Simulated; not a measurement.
# NaS2Ti, PBEsol: a self-consistent calculation at fixed positions

Program: an electronic-structure code (development build), plane waves with its own PAW datasets. The cell is a known structure type with other elements put in, at an estimated volume. It was generated, and needn't be a real material.

## Input

Lengths are in Å, energies in eV and positions fractional. Keys for the starting density, mixing and convergence are left out.

```yaml
crystal:
  lattice:
    - [3.61653381, 0.0, 0.0]
    - [-1.8082669, 3.13201639, 0.0]
    - [-1.8082669, 1.04400513, 6.64839491]
  atoms:
    - { symbol: Na, position: [0.5, 0.5, 0.5] }
    - { symbol: S, position: [0.263, 0.737, 0.789] }
    - { symbol: S, position: [0.737, 0.263, 0.211] }
    - { symbol: Ti, position: [0.0, 0.0, 0.0] }
kpoints:
  mp_grid: { grid: [6, 6, 3], shift: [0.0, 0.0, 0.5] }
magnetization:
  spin_polarized: false
scf:
  occupations: { method: gaussian, width: 0.0722 }
  lower_state_search: "off"
hamiltonian:
  pseudopotentials: { kind: paw }
  xc: pbesol
basis:
  ecutwfc: 420
```

## Result

- Free energy: -5725.1143 eV per cell, -1431.2786 eV per atom (its zero depends on the PAW datasets)
- Energy extrapolated to zero smearing: -5725.1083 eV per cell
- Valence electrons: 33
- k-points at the start of the run: 34
- Spin: not polarised

Electrons near each atom are the smooth valence density's integral over a sphere (radii in Å: Na 1.40, S 1.32, Ti 1.40). The spheres may overlap, only waves up to 11 Å⁻¹ are summed, and the values aren't ionic charges.

| Atom | Electrons |
|---|---|
| Na 1 | 8.31 |
| S 2 | 5.39 |
| S 3 | 5.39 |
| Ti 4 | 10.86 |

Long-wave Fourier components of the smooth valence density, as its integral over the cell times exp(-iG·r), in electrons:

| h k l | d, Å | Re | Im |
|---|---|---|---|
| 0 0 1 | 6.648 | 4.82 | 0.00 |
| 0 0 2 | 3.324 | 9.14 | 0.00 |
| 0 1 0 | 3.094 | 0.23 | 0.00 |
| 1 0 0 | 3.094 | 0.23 | 0.00 |
| 1 -1 -1 | 3.094 | 0.23 | 0.00 |
| 1 0 -1 | 2.988 | 8.67 | 0.00 |
| 0 1 1 | 2.988 | 8.67 | 0.00 |
| 1 -1 0 | 2.988 | 8.67 | 0.00 |
| 1 0 1 | 2.652 | 16.7 | 0.00 |
| 0 1 -1 | 2.652 | 16.7 | 0.00 |
| 1 -1 -2 | 2.652 | 16.7 | 0.00 |
| 1 0 -2 | 2.463 | -1.36 | 0.00 |
| 0 1 2 | 2.463 | -1.36 | 0.00 |
| 1 -1 1 | 2.463 | -1.36 | 0.00 |

This state isn't known to be the ground state.
